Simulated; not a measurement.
# HgSnAu2S4, r2SCAN: a self-consistent calculation at fixed positions

Program: an electronic-structure code (development build), plane waves with its own PAW datasets. The cell is a known structure type with other elements put in, then strained and with its atoms displaced. It was generated, and needn't be a real material.

## Input

Lengths are in Å, energies in eV and positions fractional. Keys for the starting density, mixing and convergence are left out.

```yaml
crystal:
  lattice:
    - [0.017265, 5.815613, 0.08495]
    - [5.624458, 0.017265, 0.104095]
    - [2.719562, 2.83377, -5.338519]
  atoms:
    - { symbol: Hg, position: [0.991878, 0.998794, 0.989568] }
    - { symbol: Sn, position: [0.503192, 0.486974, 0.018938] }
    - { symbol: Au, position: [0.231446, 0.760752, 0.496265] }
    - { symbol: Au, position: [0.755407, 0.232561, 0.51978] }
    - { symbol: S, position: [0.596729, 0.576692, 0.267669] }
    - { symbol: S, position: [0.413781, 0.879899, 0.730356] }
    - { symbol: S, position: [0.12418, 0.11994, 0.28052] }
    - { symbol: S, position: [0.882495, 0.413899, 0.722737] }
kpoints:
  mp_grid: { grid: [4, 4, 4], shift: [0.0, 0.0, 0.0] }
magnetization:
  spin_polarized: false
scf:
  occupations: { method: cold, width: 0.017 }
  lower_state_search: "off"
hamiltonian:
  pseudopotentials: { kind: paw }
  xc: r2scan
total_charge: -1
basis:
  ecutwfc: 500
```

## Result

- Free energy: -49805.5302 eV per cell, -6225.6913 eV per atom (its zero depends on the PAW datasets)
- Energy extrapolated to zero smearing: -49805.5299 eV per cell
- Valence electrons: 97
- k-points at the start of the run: 36
- Spin: not polarised

Electrons near each atom are the smooth valence density's integral over a sphere (radii in Å: Hg 1.40, Sn 1.40, Au 1.40, S 1.32). The spheres may overlap, only waves up to 11 Å⁻¹ are summed, and the values aren't ionic charges.

| Atom | Electrons |
|---|---|
| Hg 1 | 18.65 |
| Sn 2 | 12.59 |
| Au 3 | 18.20 |
| Au 4 | 18.23 |
| S 5 | 5.67 |
| S 6 | 5.55 |
| S 7 | 5.70 |
| S 8 | 5.68 |

Long-wave Fourier components of the smooth valence density, as its integral over the cell times exp(-iG·r), in electrons:

| h k l | d, Å | Re | Im |
|---|---|---|---|
| 0 0 1 | 5.428 | -6.67 | 1.40 |
| 1 0 0 | 5.189 | 6.94 | 1.28 |
| 0 1 0 | 5.069 | 7.16 | -0.93 |
| 1 0 1 | 5.063 | -0.66 | 3.58 |
| 0 1 1 | 4.918 | 3.42 | 2.20 |
| 1 1 1 | 4.052 | -3.50 | -0.87 |
| 1 -1 0 | 4.031 | -3.15 | -1.45 |
| 1 1 0 | 3.323 | 47.5 | -8.77 |
| 1 -1 1 | 3.245 | 45.4 | -12.7 |
| 1 -1 -1 | 3.227 | 47.1 | 13.2 |
| 1 1 2 | 3.176 | 45.7 | 11.3 |
| 1 0 -1 | 3.114 | 5.18 | -0.97 |
| 0 1 -1 | 3.095 | 1.90 | -2.61 |
| 1 0 2 | 3.032 | 11.2 | 4.06 |

This state isn't known to be the ground state.
